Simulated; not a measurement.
# Si4Ag4Sr2, r2SCAN: a self-consistent calculation at fixed positions

Program: an electronic-structure code (development build), plane waves with its own PAW datasets. The cell is a slab in vacuum. It was generated, and needn't be a real material.

## Input

Lengths are in Å, energies in eV and positions fractional. Keys for the starting density, mixing and convergence are left out.

```yaml
crystal:
  lattice:
    - [6.171681, 0.0, 0.0]
    - [1.411811, 4.051062, 0.0]
    - [0.0, 0.0, 17.206706]
  atoms:
    - { symbol: Si, position: [0.452476, 0.300297, 0.214147] }
    - { symbol: Si, position: [0.687732, 0.18683, 0.460642] }
    - { symbol: Si, position: [0.802655, 0.600837, 0.026812] }
    - { symbol: Si, position: [0.052945, 0.486445, 0.266764] }
    - { symbol: Ag, position: [0.686457, 0.665524, 0.178421] }
    - { symbol: Ag, position: [0.933638, 0.576842, 0.421083] }
    - { symbol: Ag, position: [0.561326, 0.22239, 0.06609] }
    - { symbol: Ag, position: [0.809591, 0.118757, 0.302585] }
    - { symbol: Sr, position: [0.132439, 0.951445, 0.124277] }
    - { symbol: Sr, position: [0.373786, 0.854033, 0.360624] }
kpoints:
  mp_grid: { grid: [3, 5, 1], shift: [0.0, 0.5, 0.0] }
magnetization:
  spin_polarized: false
scf:
  occupations: { method: cold, width: 0.0886 }
  lower_state_search: "off"
hamiltonian:
  pseudopotentials: { kind: paw }
  xc: r2scan
basis:
  ecutwfc: 500
```

## Result

- Free energy: -40080.0117 eV per cell, -4008.0012 eV per atom (its zero depends on the PAW datasets)
- Energy extrapolated to zero smearing: -40080.0111 eV per cell
- Valence electrons: 112
- k-points at the start of the run: 8
- Spin: not polarised

Electrons near each atom are the smooth valence density's integral over a sphere (radii in Å: Si 1.40, Ag 1.40, Sr 1.40). The spheres may overlap, only waves up to 11 Å⁻¹ are summed, and the values aren't ionic charges.

| Atom | Electrons |
|---|---|
| Si 1 | 3.34 |
| Si 2 | 2.89 |
| Si 3 | 2.92 |
| Si 4 | 3.28 |
| Ag 5 | 18.20 |
| Ag 6 | 18.04 |
| Ag 7 | 18.08 |
| Ag 8 | 18.17 |
| Sr 9 | 8.02 |
| Sr 10 | 8.02 |

Long-wave Fourier components of the smooth valence density, as its integral over the cell times exp(-iG·r), in electrons:

| h k l | d, Å | Re | Im |
|---|---|---|---|
| 0 0 1 | 17.207 | 3.92 | -74.4 |
| 0 0 2 | 8.603 | -5.21 | -1.70 |
| 1 0 0 | 5.828 | -1.00 | 36.8 |
| 0 0 3 | 5.736 | 2.42 | -27.2 |
| 1 0 1 | 5.520 | 1.27 | 0.55 |
| 1 0 -1 | 5.520 | -49.8 | 1.31 |
| 1 0 2 | 4.825 | -1.38 | 16.2 |
| 1 0 -2 | 4.825 | -2.72 | -29.7 |
| 0 0 4 | 4.302 | -13.7 | -2.29 |
| 1 0 3 | 4.088 | -0.34 | 0.24 |
| 1 0 -3 | 4.088 | 2.24 | -1.55 |
| 0 1 0 | 4.051 | -1.15 | -1.09 |
| 1 1 0 | 4.000 | -3.27 | 3.78 |
| 0 1 1 | 3.943 | 8.81 | -12.6 |

This state isn't known to be the ground state.
